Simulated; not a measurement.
# Ge2Au2Tb2, PBE: a self-consistent calculation at fixed positions

Program: an electronic-structure code (development build), plane waves with its own PAW datasets. The cell is a known structure type with other elements put in, then strained and with its atoms displaced. It was generated, and needn't be a real material.

## Input

Lengths are in Å, energies in eV and positions fractional. Keys for the starting density, mixing and convergence are left out.

```yaml
crystal:
  lattice:
    - [2.009564, 3.756439, -0.051975]
    - [-2.189121, 3.860106, 0.018616]
    - [-0.1256, -0.034268, 7.517046]
  atoms:
    - { symbol: Ge, position: [0.32521, 0.368622, 0.21691] }
    - { symbol: Ge, position: [0.663678, 0.676627, 0.730415] }
    - { symbol: Au, position: [0.321499, 0.349789, 0.744752] }
    - { symbol: Au, position: [0.667115, 0.687358, 0.266614] }
    - { symbol: Tb, position: [0.009507, 0.988598, 0.995361] }
    - { symbol: Tb, position: [0.972421, 0.041004, 0.497728] }
kpoints:
  mp_grid: { grid: [5, 5, 3], shift: [0.0, 0.5, 0.5] }
magnetization:
  spin_polarized: false
scf:
  occupations: { method: fermi_dirac }
  lower_state_search: "off"
hamiltonian:
  pseudopotentials: { kind: paw }
  xc: pbe
basis:
  ecutwfc: 420
```

## Result

- Free energy: -54770.1916 eV per cell, -9128.3653 eV per atom (its zero depends on the PAW datasets)
- Energy extrapolated to zero smearing: -54769.3764 eV per cell
- Valence electrons: 104
- k-points at the start of the run: 38
- Spin: not polarised

Electrons near each atom are the smooth valence density's integral over a sphere (radii in Å: Ge 1.40, Au 1.40, Tb 1.40). The spheres may overlap, only waves up to 11 Å⁻¹ are summed, and the values aren't ionic charges.

| Atom | Electrons |
|---|---|
| Ge 1 | 13.28 |
| Ge 2 | 13.32 |
| Au 3 | 18.15 |
| Au 4 | 18.13 |
| Tb 5 | 16.93 |
| Tb 6 | 16.94 |

Long-wave Fourier components of the smooth valence density, as its integral over the cell times exp(-iG·r), in electrons:

| h k l | d, Å | Re | Im |
|---|---|---|---|
| 0 0 1 | 7.514 | -1.31 | 0.52 |
| 1 1 0 | 3.805 | 2.42 | 1.29 |
| 0 0 2 | 3.757 | -20.6 | -3.95 |
| 0 1 0 | 3.750 | 0.90 | 0.86 |
| 1 0 0 | 3.600 | 3.23 | 0.67 |
| 1 1 -1 | 3.408 | 4.39 | 5.18 |
| 0 1 1 | 3.390 | 5.82 | 0.37 |
| 1 1 1 | 3.381 | -2.32 | 4.91 |
| 0 1 -1 | 3.322 | -5.19 | 0.64 |
| 1 0 -1 | 3.290 | -4.07 | -6.91 |
| 1 0 1 | 3.204 | 5.21 | -6.27 |
| 0 1 2 | 2.688 | 37.2 | -0.75 |
| 1 1 -2 | 2.687 | 36.0 | -4.58 |
| 1 1 2 | 2.660 | 43.5 | 0.17 |

This state isn't known to be the ground state.
